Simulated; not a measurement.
# O6HgV2, r2SCAN: a self-consistent calculation at fixed positions

Program: an electronic-structure code (development build), plane waves with its own PAW datasets. The cell is a known structure type with other elements put in, then strained and with its atoms displaced. It was generated, and needn't be a real material.

## Input

Lengths are in Å, energies in eV and positions fractional. Keys for the starting density, mixing and convergence are left out.

```yaml
crystal:
  lattice:
    - [-0.004897, 3.643005, -0.004567]
    - [4.847752, -1.827925, 0.025721]
    - [2.674982, 0.004695, -6.365059]
  atoms:
    - { symbol: O, position: [0.269028, 0.628918, 0.547973] }
    - { symbol: O, position: [0.685148, 0.427293, 0.440897] }
    - { symbol: Hg, position: [0.028847, 0.010779, 0.998803] }
    - { symbol: V, position: [0.190663, 0.378238, 0.370473] }
    - { symbol: V, position: [0.779092, 0.60762, 0.632039] }
    - { symbol: O, position: [0.369466, 0.6995, 0.115508] }
    - { symbol: O, position: [0.636991, 0.313832, 0.899383] }
    - { symbol: O, position: [0.023317, 0.056659, 0.318066] }
    - { symbol: O, position: [0.002589, 0.929444, 0.702313] }
kpoints:
  mp_grid: { grid: [5, 4, 3], shift: [0.0, 0.0, 0.0] }
magnetization:
  spin_polarized: false
scf:
  occupations: { method: tetrahedron }
  lower_state_search: "off"
hamiltonian:
  pseudopotentials: { kind: paw }
  xc: r2scan
basis:
  ecutwfc: 500
```

## Result

- Free energy: -23074.3649 eV per cell, -2563.8183 eV per atom (its zero depends on the PAW datasets)
- Valence electrons: 82
- k-points at the start of the run: 31
- Spin: not polarised

Electrons near each atom are the smooth valence density's integral over a sphere (radii in Å: O 0.95, Hg 1.40, V 1.40). The spheres may overlap, only waves up to 11 Å⁻¹ are summed, and the values aren't ionic charges.

| Atom | Electrons |
|---|---|
| O 1 | 5.77 |
| O 2 | 5.83 |
| Hg 3 | 18.51 |
| V 4 | 13.48 |
| V 5 | 13.58 |
| O 6 | 5.59 |
| O 7 | 5.61 |
| O 8 | 5.66 |
| O 9 | 5.62 |

Long-wave Fourier components of the smooth valence density, as its integral over the cell times exp(-iG·r), in electrons:

| h k l | d, Å | Re | Im |
|---|---|---|---|
| 0 0 1 | 6.378 | -3.60 | -0.25 |
| 0 1 1 | 4.580 | 18.3 | -1.92 |
| 0 1 0 | 4.476 | -1.73 | 0.39 |
| 1 -1 0 | 3.378 | 22.2 | -3.45 |
| 1 0 0 | 3.370 | 18.7 | -3.03 |
| 0 1 2 | 3.252 | 26.7 | -0.84 |
| 0 0 2 | 3.189 | 14.1 | 1.44 |
| 1 0 1 | 3.178 | -9.87 | -1.40 |
| 1 -1 -1 | 3.178 | -11.7 | -0.99 |
| 0 1 -1 | 3.142 | 30.4 | -1.97 |
| 1 -1 1 | 2.824 | 19.3 | -0.91 |
| 1 0 -1 | 2.814 | 16.2 | -1.42 |
| 1 0 2 | 2.507 | 5.50 | -0.17 |
| 1 -1 -2 | 2.503 | 5.03 | -3.15 |

This state isn't known to be the ground state.
